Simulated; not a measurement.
# Br5Ti2, r2SCAN: a self-consistent calculation at fixed positions

Program: an electronic-structure code (development build), plane waves with its own PAW datasets. The cell is a crystal's, with a point defect. It was generated, and needn't be a real material.

## Input

Lengths are in Å, energies in eV and positions fractional. Keys for the starting density, mixing and convergence are left out.

```yaml
crystal:
  lattice:
    - [6.452338, 0.028539, 0.087684]
    - [3.246267, 5.68171, 0.057715]
    - [3.300864, 1.91685, 6.322943]
  atoms:
    - { symbol: Br, position: [0.980634, 0.022273, 0.264676] }
    - { symbol: Br, position: [0.24198, 0.421446, 0.223859] }
    - { symbol: Br, position: [0.798862, 0.581, 0.74963] }
    - { symbol: Ti, position: [0.336899, 0.843709, 0.983328] }
    - { symbol: Ti, position: [0.692725, 0.202699, 0.990492] }
    - { symbol: Br, position: [0.566708, 0.718473, 0.302803] }
    - { symbol: Br, position: [0.411014, 0.284388, 0.710473] }
kpoints:
  mp_grid: { grid: [4, 4, 3], shift: [0.5, 0.5, 0.5] }
magnetization:
  spin_polarized: false
scf:
  occupations: { method: fermi_dirac }
  lower_state_search: "off"
hamiltonian:
  pseudopotentials: { kind: paw }
  xc: r2scan
total_charge: -2
basis:
  ecutwfc: 500
```

## Result

- Free energy: -18969.4573 eV per cell, -2709.9225 eV per atom (its zero depends on the PAW datasets)
- Energy extrapolated to zero smearing: -18969.3020 eV per cell
- Valence electrons: 61
- k-points at the start of the run: 24
- Spin: not polarised

Electrons near each atom are the smooth valence density's integral over a sphere (radii in Å: Br 1.40, Ti 1.40). The spheres may overlap, only waves up to 11 Å⁻¹ are summed, and the values aren't ionic charges.

| Atom | Electrons |
|---|---|
| Br 1 | 6.23 |
| Br 2 | 6.20 |
| Br 3 | 6.22 |
| Ti 4 | 10.70 |
| Ti 5 | 10.65 |
| Br 6 | 6.15 |
| Br 7 | 6.15 |

Long-wave Fourier components of the smooth valence density, as its integral over the cell times exp(-iG·r), in electrons:

| h k l | d, Å | Re | Im |
|---|---|---|---|
| 0 0 1 | 6.273 | 17.8 | -3.90 |
| 1 1 1 | 5.425 | 10.7 | -7.92 |
| 0 1 0 | 5.420 | 2.12 | -1.87 |
| 1 0 0 | 5.329 | -10.7 | 0.53 |
| 0 1 1 | 4.864 | 11.2 | -6.29 |
| 1 0 1 | 4.845 | -10.2 | -4.27 |
| 1 1 0 | 4.779 | 7.55 | -2.27 |
| 1 1 2 | 3.651 | 18.9 | 0.03 |
| 0 1 -1 | 3.612 | 3.69 | 1.60 |
| 1 0 -1 | 3.566 | -2.14 | 3.10 |
| 1 2 1 | 3.271 | 9.07 | -7.68 |
| 1 -1 0 | 3.249 | -5.67 | -0.02 |
| 2 1 1 | 3.225 | -5.89 | -0.19 |
| 1 0 2 | 3.149 | -8.11 | -0.32 |

This state isn't known to be the ground state.
